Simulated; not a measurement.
# Co4Si2O8, a composed functional: a self-consistent calculation at fixed positions

Program: an electronic-structure code (development build), plane waves with its own PAW datasets. The cell is a known structure type with other elements put in, at an estimated volume. It was generated, and needn't be a real material.

## Input

Lengths are in Å, energies in eV and positions fractional. Keys for the starting density, mixing and convergence are left out.

```yaml
crystal:
  lattice:
    - [-2.81229726, 0.0, 4.72853661]
    - [2.81229726, 0.0, 4.72853661]
    - [2.81229726, 5.50821467, 0.0]
  atoms:
    - { symbol: Co, position: [0.48166, 0.48166, 0.25] }
    - { symbol: Co, position: [0.76834, 0.76834, 0.25] }
    - { symbol: Co, position: [0.51834, 0.51834, 0.75] }
    - { symbol: Co, position: [0.23166, 0.23166, 0.75] }
    - { symbol: Si, position: [0.125, 0.125, 0.25] }
    - { symbol: Si, position: [0.875, 0.875, 0.75] }
    - { symbol: O, position: [0.32268, 0.13702, 0.09838] }
    - { symbol: O, position: [0.13702, 0.32268, 0.40162] }
    - { symbol: O, position: [0.2646, 0.7757, 0.40162] }
    - { symbol: O, position: [0.7757, 0.2646, 0.09838] }
    - { symbol: O, position: [0.67732, 0.86298, 0.90162] }
    - { symbol: O, position: [0.86298, 0.67732, 0.59838] }
    - { symbol: O, position: [0.7354, 0.2243, 0.59838] }
    - { symbol: O, position: [0.2243, 0.7354, 0.90162] }
kpoints:
  mp_grid: { grid: [4, 4, 3], shift: [0.5, 0.5, 0.0] }
magnetization:
  spin_polarized: false
scf:
  occupations: { method: fermi_dirac }
  lower_state_search: "off"
hamiltonian:
  pseudopotentials: { kind: paw }
  xc:
    exchange: { pbe: { weight: 1.0, kappa: 1.048, mu: 0.2571 } }
    correlation: { pbe: { weight: 1.0, beta: 0.0861 } }
basis:
  ecutwfc: 420
```

## Result

- Free energy: -26403.4811 eV per cell, -1885.9629 eV per atom (its zero depends on the PAW datasets)
- Energy extrapolated to zero smearing: -26403.2962 eV per cell
- Valence electrons: 124
- k-points at the start of the run: 16
- Spin: not polarised

Electrons near each atom are the smooth valence density's integral over a sphere (radii in Å: Co 1.39, Si 1.40, O 0.95). The spheres may overlap, only waves up to 11 Å⁻¹ are summed, and the values aren't ionic charges.

| Atom | Electrons |
|---|---|
| Co 1 | 16.59 |
| Co 2 | 16.59 |
| Co 3 | 16.59 |
| Co 4 | 16.59 |
| Si 5 | 7.69 |
| Si 6 | 7.69 |
| O 7 | 5.84 |
| O 8 | 5.84 |
| O 9 | 5.84 |
| O 10 | 5.84 |
| O 11 | 5.84 |
| O 12 | 5.84 |
| O 13 | 5.84 |
| O 14 | 5.84 |

Long-wave Fourier components of the smooth valence density, as the integral over the cell of the density times exp(-iG·r), in electrons:

| h k l | d, Å | Re | Im |
|---|---|---|---|
| 0 1 0 | 4.427 | -19.7 | 0.00 |
| 0 1 1 | 4.427 | 19.7 | 0.00 |
| 1 0 0 | 4.427 | -19.7 | 0.00 |
| 1 0 -1 | 4.427 | -19.7 | 0.00 |
| 1 1 1 | 3.588 | 3.57 | 0.00 |
| 1 1 -1 | 3.588 | -3.57 | 0.00 |
| 0 1 2 | 2.924 | 5.89 | 0.00 |
| 0 1 -1 | 2.924 | -5.89 | 0.00 |
| 1 0 1 | 2.924 | 5.89 | 0.00 |
| 1 0 -2 | 2.924 | 5.89 | 0.00 |
| 0 0 2 | 2.754 | -38.4 | 0.00 |
| 1 2 0 | 2.668 | -35.3 | 0.00 |
| 1 2 1 | 2.668 | -35.3 | 0.00 |
| 2 1 0 | 2.668 | -35.3 | 0.00 |

This state isn't known to be the ground state. Spin polarisation was switched off, and a magnetic state may lie much lower.
